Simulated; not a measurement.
# Se, PBE: a self-consistent calculation at fixed positions

Program: an electronic-structure code (development build), plane waves with its own PAW datasets. The system is an isolated atom, molecule or cluster in a periodic box.

## Input

Lengths are in Å, energies in eV and positions fractional. Keys for the starting density, mixing and convergence are left out.

```yaml
crystal:
  lattice:
    - [9.63419, 0.0, 0.0]
    - [0.0, 5.844628, 0.0]
    - [0.0, 0.0, 9.120417]
  atoms:
    - { symbol: Se, position: [0.406592, 0.543146, 0.334328] }
kpoints:
  mp_grid: { grid: [1, 1, 1], shift: [0.0, 0.0, 0.0] }
magnetization:
  spin_polarized: false
scf:
  occupations: { method: fermi_dirac }
  lower_state_search: "off"
hamiltonian:
  pseudopotentials: { kind: paw }
  xc: pbe
basis:
  ecutwfc: 420
```

## Result

- Free energy: -5465.9072 eV per cell, -5465.9072 eV per atom (its zero depends on the PAW datasets)
- Energy extrapolated to zero smearing: -5465.7167 eV per cell
- Valence electrons: 16
- k-points at the start of the run: 1
- Spin: not polarised

Electrons near each atom are the smooth valence density's integral over a sphere (radii in Å: Se 1.40). The spheres may overlap, only waves up to 11 Å⁻¹ are summed, and the values aren't ionic charges.

| Atom | Electrons |
|---|---|
| Se 1 | 14.46 |

Long-wave Fourier components of the smooth valence density, as its integral over the cell times exp(-iG·r), in electrons:

| h k l | d, Å | Re | Im |
|---|---|---|---|
| 1 0 0 | 9.634 | -12.7 | -8.45 |
| 0 0 1 | 9.120 | -7.67 | -13.1 |
| 1 0 1 | 6.623 | -0.83 | 14.5 |
| 1 0 -1 | 6.623 | 13.0 | -6.36 |
| 0 1 0 | 5.845 | -13.7 | 3.80 |
| 1 1 0 | 4.997 | 12.9 | 4.23 |
| 1 -1 0 | 4.997 | 8.90 | 10.3 |
| 0 1 1 | 4.921 | 9.72 | 9.42 |
| 0 1 -1 | 4.921 | 3.46 | -13.1 |
| 2 0 0 | 4.817 | 5.19 | 12.4 |
| 0 0 2 | 4.560 | -6.44 | 11.5 |
| 1 1 1 | 4.382 | -2.77 | -12.7 |
| 1 1 -1 | 4.382 | -9.74 | 8.63 |
| 1 -1 1 | 4.382 | 4.20 | -12.3 |

This state isn't known to be the ground state.
